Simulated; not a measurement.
# P6Mg2Si2, PBE: a self-consistent calculation at fixed positions

Program: an electronic-structure code (development build), plane waves with its own PAW datasets. The cell is a known structure type with other elements put in, at an estimated volume. It was generated, and needn't be a real material.

## Input

Lengths are in Å, energies in eV and positions fractional. Keys for the starting density, mixing and convergence are left out.

```yaml
crystal:
  lattice:
    - [2.762202, 4.784268, 0.0]
    - [-2.762202, 4.784268, 0.0]
    - [0.0, -3.189512, 5.22299]
  atoms:
    - { symbol: P, position: [0.5621, 0.9537, 0.7248] }
    - { symbol: P, position: [0.209, 0.5621, 0.7248] }
    - { symbol: P, position: [0.9537, 0.209, 0.7248] }
    - { symbol: P, position: [0.4379, 0.0463, 0.2752] }
    - { symbol: P, position: [0.791, 0.4379, 0.2752] }
    - { symbol: P, position: [0.0463, 0.791, 0.2752] }
    - { symbol: Mg, position: [0.3586, 0.3586, 0.0758] }
    - { symbol: Mg, position: [0.6414, 0.6414, 0.9242] }
    - { symbol: Si, position: [0.157, 0.157, 0.471] }
    - { symbol: Si, position: [0.843, 0.843, 0.529] }
kpoints:
  mp_grid: { grid: [4, 4, 4], shift: [0.0, 0.0, 0.0] }
magnetization:
  spin_polarized: false
scf:
  occupations: { method: gaussian, width: 0.2377 }
  lower_state_search: "off"
hamiltonian:
  pseudopotentials: { kind: paw }
  xc: pbe
basis:
  ecutwfc: 420
```

## Result

- Free energy: -9644.8260 eV per cell, -964.4826 eV per atom (its zero depends on the PAW datasets)
- Energy extrapolated to zero smearing: -9644.7371 eV per cell
- Valence electrons: 58
- k-points at the start of the run: 14
- Spin: not polarised

Electrons near each atom are the smooth valence density's integral over a sphere (radii in Å: P 1.39, Mg 1.40, Si 1.40). The spheres may overlap, only waves up to 11 Å⁻¹ are summed, and the values aren't ionic charges.

| Atom | Electrons |
|---|---|
| P 1 | 5.04 |
| P 2 | 5.04 |
| P 3 | 5.04 |
| P 4 | 5.04 |
| P 5 | 5.04 |
| P 6 | 5.04 |
| Mg 7 | 9.77 |
| Mg 8 | 9.77 |
| Si 9 | 5.25 |
| Si 10 | 5.25 |

Long-wave Fourier components of the smooth valence density, as its integral over the cell times exp(-iG·r), in electrons:

| h k l | d, Å | Re | Im |
|---|---|---|---|
| 0 0 1 | 5.223 | 6.77 | 0.00 |
| 0 1 0 | 4.576 | -6.11 | 0.00 |
| 1 0 0 | 4.576 | -6.11 | 0.00 |
| 1 1 -1 | 4.576 | -6.11 | 0.00 |
| 0 1 -1 | 4.083 | -6.86 | 0.00 |
| 1 0 -1 | 4.083 | -6.86 | 0.00 |
| 1 1 0 | 4.083 | -6.86 | 0.00 |
| 0 1 1 | 3.031 | -13.9 | 0.00 |
| 1 0 1 | 3.031 | -13.9 | 0.00 |
| 1 1 -2 | 3.031 | -13.9 | 0.00 |
| 1 2 -1 | 2.762 | 11.3 | 0.00 |
| 1 -1 0 | 2.762 | 11.3 | 0.00 |
| 2 1 -1 | 2.762 | 11.3 | 0.00 |
| 0 1 -2 | 2.622 | 3.43 | 0.00 |

This state isn't known to be the ground state.
